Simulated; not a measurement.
# Cs2CdSe2F6, r2SCAN: a self-consistent calculation at fixed positions

Program: an electronic-structure code (development build), plane waves with its own PAW datasets. The cell is a known structure type with other elements put in, then strained and with its atoms displaced. It was generated, and needn't be a real material.

## Input

Lengths are in Å, energies in eV and positions fractional. Keys for the starting density, mixing and convergence are left out.

```yaml
crystal:
  lattice:
    - [6.103112, -0.00315, -0.017164]
    - [-3.054284, 5.230712, 0.003716]
    - [-3.072894, 1.737934, 7.006475]
  atoms:
    - { symbol: Cs, position: [0.79559, 0.197195, 0.400259] }
    - { symbol: Cs, position: [0.205862, 0.802036, 0.605636] }
    - { symbol: Cd, position: [0.015308, 0.011113, 0.997376] }
    - { symbol: Se, position: [0.618463, 0.357159, 0.896116] }
    - { symbol: Se, position: [0.371759, 0.605771, 0.121634] }
    - { symbol: F, position: [0.752494, 0.262586, 0.786616] }
    - { symbol: F, position: [0.747009, 0.71358, 0.792988] }
    - { symbol: F, position: [0.301702, 0.254284, 0.786639] }
    - { symbol: F, position: [0.251842, 0.74436, 0.213719] }
    - { symbol: F, position: [0.701599, 0.737041, 0.217401] }
    - { symbol: F, position: [0.264908, 0.31071, 0.207917] }
kpoints:
  mp_grid: { grid: [4, 4, 3], shift: [0.0, 0.5, 0.0] }
magnetization:
  spin_polarized: false
scf:
  occupations: { method: fermi_dirac, width: 0.0256 }
  lower_state_search: "off"
hamiltonian:
  pseudopotentials: { kind: paw }
  xc: r2scan
basis:
  ecutwfc: 500
```

## Result

- Free energy: -35443.6616 eV per cell, -3222.1511 eV per atom (its zero depends on the PAW datasets)
- Energy extrapolated to zero smearing: -35443.6527 eV per cell
- Valence electrons: 112
- k-points at the start of the run: 24
- Spin: not polarised

Electrons near each atom are the smooth valence density's integral over a sphere (radii in Å: Cs 1.40, Cd 1.40, Se 1.40, F 0.96). The spheres may overlap, only waves up to 11 Å⁻¹ are summed, and the values aren't ionic charges.

| Atom | Electrons |
|---|---|
| Cs 1 | 6.70 |
| Cs 2 | 6.69 |
| Cd 3 | 18.66 |
| Se 4 | 16.52 |
| Se 5 | 17.58 |
| F 6 | 6.79 |
| F 7 | 6.76 |
| F 8 | 6.86 |
| F 9 | 6.78 |
| F 10 | 6.82 |
| F 11 | 7.03 |

Long-wave Fourier components of the smooth valence density, as its integral over the cell times exp(-iG·r), in electrons:

| h k l | d, Å | Re | Im |
|---|---|---|---|
| 0 0 1 | 6.999 | 39.0 | -0.70 |
| 1 -1 -1 | 5.120 | -0.44 | -0.35 |
| 1 0 0 | 5.103 | -3.78 | -2.00 |
| 0 1 0 | 5.076 | -3.51 | -2.98 |
| 1 0 -1 | 4.720 | 17.2 | -2.76 |
| 1 -1 0 | 4.705 | 19.8 | -0.53 |
| 0 1 1 | 4.677 | 17.2 | -0.11 |
| 1 -1 -2 | 3.728 | -18.3 | -1.74 |
| 0 1 -1 | 3.708 | -19.4 | -6.29 |
| 1 0 1 | 3.708 | -19.0 | -0.22 |
| 0 0 2 | 3.500 | -10.2 | 0.36 |
| 1 0 -2 | 3.293 | 43.7 | -0.11 |
| 1 -1 1 | 3.279 | 44.5 | -2.42 |
| 0 1 2 | 3.271 | 42.3 | -0.95 |

This state isn't known to be the ground state.
